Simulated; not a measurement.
# HgGe2K4, LDA with spin-orbit coupling: a self-consistent calculation at fixed positions

Program: an electronic-structure code (development build), plane waves with its own PAW datasets. The cell is a known structure type with other elements put in, at an estimated volume. It was generated, and needn't be a real material.

## Input

Lengths are in Å, energies in eV and positions fractional. Keys for the starting density, mixing and convergence are left out.

```yaml
crystal:
  lattice:
    - [2.892908, 5.010658, 0.0]
    - [-2.892908, 5.010658, 0.0]
    - [-2.892908, 1.670216, 9.268549]
  atoms:
    - { symbol: Hg, position: [0.0, 0.0, 0.0] }
    - { symbol: Ge, position: [0.08893, 0.82214, 0.26679] }
    - { symbol: Ge, position: [0.91107, 0.17786, 0.73321] }
    - { symbol: K, position: [0.3879, 0.2242, 0.1637] }
    - { symbol: K, position: [0.6121, 0.7758, 0.8363] }
    - { symbol: K, position: [0.20832, 0.58336, 0.62496] }
    - { symbol: K, position: [0.79168, 0.41664, 0.37504] }
kpoints:
  mp_grid: { grid: [4, 4, 2], shift: [0.0, 0.0, 0.0] }
magnetization:
  noncollinear: true
  spin_orbit: true
scf:
  occupations: { method: fermi_dirac }
hamiltonian:
  pseudopotentials: { kind: paw_fr }
  xc: lda
basis:
  ecutwfc: 420
```

## Result

- Free energy: -27978.6947 eV per cell, -3996.9564 eV per atom (its zero depends on the PAW datasets)
- Energy extrapolated to zero smearing: -27978.6261 eV per cell
- Valence electrons: 84
- k-points at the start of the run: 14
- Spin: spinor wavefunctions, with every site's spin moment under 0.01 μB

Electrons near each atom are the smooth valence density's integral over a sphere (radii in Å: Hg 1.40, Ge 1.40, K 1.40). The spheres may overlap, only waves up to 11 Å⁻¹ are summed, and the values aren't ionic charges.

| Atom | Electrons |
|---|---|
| Hg 1 | 18.73 |
| Ge 2 | 12.84 |
| Ge 3 | 12.84 |
| K 4 | 7.80 |
| K 5 | 7.80 |
| K 6 | 7.83 |
| K 7 | 7.83 |

Long-wave Fourier components of the smooth valence density, as its integral over the cell times exp(-iG·r), in electrons:

| h k l | d, Å | Re | Im |
|---|---|---|---|
| 0 0 1 | 9.268 | 13.0 | 0.00 |
| 1 0 0 | 4.931 | 30.2 | 0.00 |
| 1 1 0 | 4.931 | 30.2 | 0.00 |
| 0 1 1 | 4.931 | 30.2 | 0.00 |
| 0 1 0 | 4.714 | 17.2 | 0.00 |
| 1 0 -1 | 4.714 | 17.2 | 0.00 |
| 1 1 1 | 4.714 | 17.2 | 0.00 |
| 0 0 2 | 4.634 | -13.2 | 0.00 |
| 1 1 -1 | 4.065 | -4.29 | 0.00 |
| 1 0 1 | 4.065 | -4.29 | 0.00 |
| 0 1 2 | 4.065 | -4.28 | 0.00 |
| 0 1 -1 | 3.723 | 16.7 | 0.00 |
| 1 0 -2 | 3.723 | 16.7 | 0.00 |
| 1 1 2 | 3.723 | 16.7 | 0.00 |

This state isn't known to be the ground state.
